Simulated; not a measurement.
# Li, r2SCAN: a self-consistent calculation at fixed positions

Program: an electronic-structure code (development build), plane waves with its own PAW datasets. The cell is a known structure type with other elements put in, then strained and with its atoms displaced. It was generated, and needn't be a real material.

## Input

Lengths are in Å, energies in eV and positions fractional. Keys for the starting density, mixing and convergence are left out.

```yaml
crystal:
  lattice:
    - [-0.000558, 1.809992, 1.805061]
    - [1.801436, 0.001092, 1.803412]
    - [1.80585, 1.812757, -0.003322]
  atoms:
    - { symbol: Li, position: [0.915381, 0.115607, 0.880205] }
kpoints:
  mp_grid: { grid: [8, 8, 8], shift: [0.5, 0.0, 0.0] }
magnetization:
  spin_polarized: false
scf:
  occupations: { method: cold, width: 0.0999 }
  lower_state_search: "off"
hamiltonian:
  pseudopotentials: { kind: paw }
  xc: r2scan
basis:
  ecutwfc: 500
```

## Result

- Free energy: -204.7744 eV per cell, -204.7744 eV per atom (its zero depends on the PAW datasets)
- Energy extrapolated to zero smearing: -204.7742 eV per cell
- Valence electrons: 3
- k-points at the start of the run: 256
- Spin: not polarised

Electrons near each atom are the smooth valence density's integral over a sphere (radii in Å: Li 1.40). The spheres may overlap, only waves up to 11 Å⁻¹ are summed, and the values aren't ionic charges.

| Atom | Electrons |
|---|---|
| Li 1 | 2.93 |

Long-wave Fourier components of the smooth valence density, as its integral over the cell times exp(-iG·r), in electrons:

| h k l | d, Å | Re | Im |
|---|---|---|---|
| 0 0 1 | 2.090 | 1.10 | 1.03 |
| 1 0 0 | 2.086 | 1.30 | 0.77 |
| 1 1 1 | 2.085 | 1.27 | 0.79 |
| 0 1 0 | 2.084 | 1.12 | -0.99 |
| 1 0 1 | 1.811 | 0.40 | 1.35 |
| 1 1 0 | 1.806 | 1.38 | -0.27 |
| 0 1 1 | 1.804 | 1.41 | 0.04 |
| 1 1 2 | 1.279 | 0.27 | 1.02 |
| 0 1 -1 | 1.279 | 0.10 | -1.05 |
| 2 1 1 | 1.278 | 0.49 | 0.93 |
| 1 0 -1 | 1.278 | 1.02 | -0.23 |
| 1 -1 0 | 1.277 | 0.32 | 1.00 |
| 1 2 1 | 1.274 | 1.03 | -0.17 |
| 1 0 2 | 1.093 | -0.38 | 0.75 |

This state isn't known to be the ground state.
